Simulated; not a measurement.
# Cl5ZrTe4, a composed functional: a self-consistent calculation at fixed positions

Program: an electronic-structure code (development build), plane waves with its own PAW datasets. The cell is a crystal's, with a point defect. It was generated, and needn't be a real material.

## Input

Lengths are in Å, energies in eV and positions fractional. Keys for the starting density, mixing and convergence are left out.

```yaml
crystal:
  lattice:
    - [6.842045, 0.010981, 0.001327]
    - [0.643553, 6.919092, 0.023913]
    - [1.96868, 2.073993, 7.563921]
  atoms:
    - { symbol: Cl, position: [0.876142, 0.40833, 0.893338] }
    - { symbol: Zr, position: [0.990707, 0.019393, 0.997021] }
    - { symbol: Cl, position: [0.177528, 0.005802, 0.713411] }
    - { symbol: Cl, position: [0.843028, 0.94037, 0.295848] }
    - { symbol: Cl, position: [0.288485, 0.137858, 0.095414] }
    - { symbol: Cl, position: [0.745642, 0.881054, 0.932519] }
    - { symbol: Te, position: [0.551815, 0.424868, 0.278822] }
    - { symbol: Te, position: [0.472214, 0.556102, 0.702592] }
    - { symbol: Te, position: [0.290092, 0.719891, 0.460396] }
    - { symbol: Te, position: [0.713154, 0.305932, 0.545291] }
kpoints:
  mp_grid: { grid: [3, 3, 3], shift: [0.0, 0.0, 0.5] }
magnetization:
  spin_polarized: false
scf:
  occupations: { method: fermi_dirac }
  lower_state_search: "off"
hamiltonian:
  pseudopotentials: { kind: paw }
  xc: { exchange: rpw86, correlation: vwn5 }
basis:
  ecutwfc: 420
```

## Result

- Free energy: -38209.4273 eV per cell, -3820.9427 eV per atom (its zero depends on the PAW datasets)
- Energy extrapolated to zero smearing: -38209.3249 eV per cell
- Valence electrons: 111
- k-points at the start of the run: 14
- Spin: not polarised

Electrons near each atom are the smooth valence density's integral over a sphere (radii in Å: Cl 1.28, Zr 1.40, Te 1.40). The spheres may overlap, only waves up to 11 Å⁻¹ are summed, and the values aren't ionic charges.

| Atom | Electrons |
|---|---|
| Cl 1 | 6.18 |
| Zr 2 | 10.08 |
| Cl 3 | 6.29 |
| Cl 4 | 6.31 |
| Cl 5 | 6.21 |
| Cl 6 | 6.33 |
| Te 7 | 14.06 |
| Te 8 | 14.17 |
| Te 9 | 14.07 |
| Te 10 | 14.14 |

Long-wave Fourier components of the smooth valence density, as its integral over the cell times exp(-iG·r), in electrons:

| h k l | d, Å | Re | Im |
|---|---|---|---|
| 0 0 1 | 7.556 | -11.7 | 3.32 |
| 0 1 0 | 6.666 | -8.10 | -4.10 |
| 1 0 0 | 6.633 | -15.1 | 6.74 |
| 0 1 1 | 5.832 | 18.9 | -9.15 |
| 1 0 1 | 5.665 | 23.2 | 7.00 |
| 1 1 1 | 4.891 | -16.6 | 0.65 |
| 1 1 0 | 4.768 | 51.2 | -6.76 |
| 1 -1 0 | 4.638 | 14.4 | -5.64 |
| 1 0 -1 | 4.502 | 18.7 | 1.25 |
| 0 1 -1 | 4.444 | 23.2 | -1.43 |
| 1 -1 -1 | 4.001 | 29.2 | 5.22 |
| 1 -1 1 | 3.907 | 15.1 | -1.22 |
| 0 0 2 | 3.778 | 4.45 | 1.44 |
| 0 1 2 | 3.744 | 3.58 | 0.26 |

This state isn't known to be the ground state.
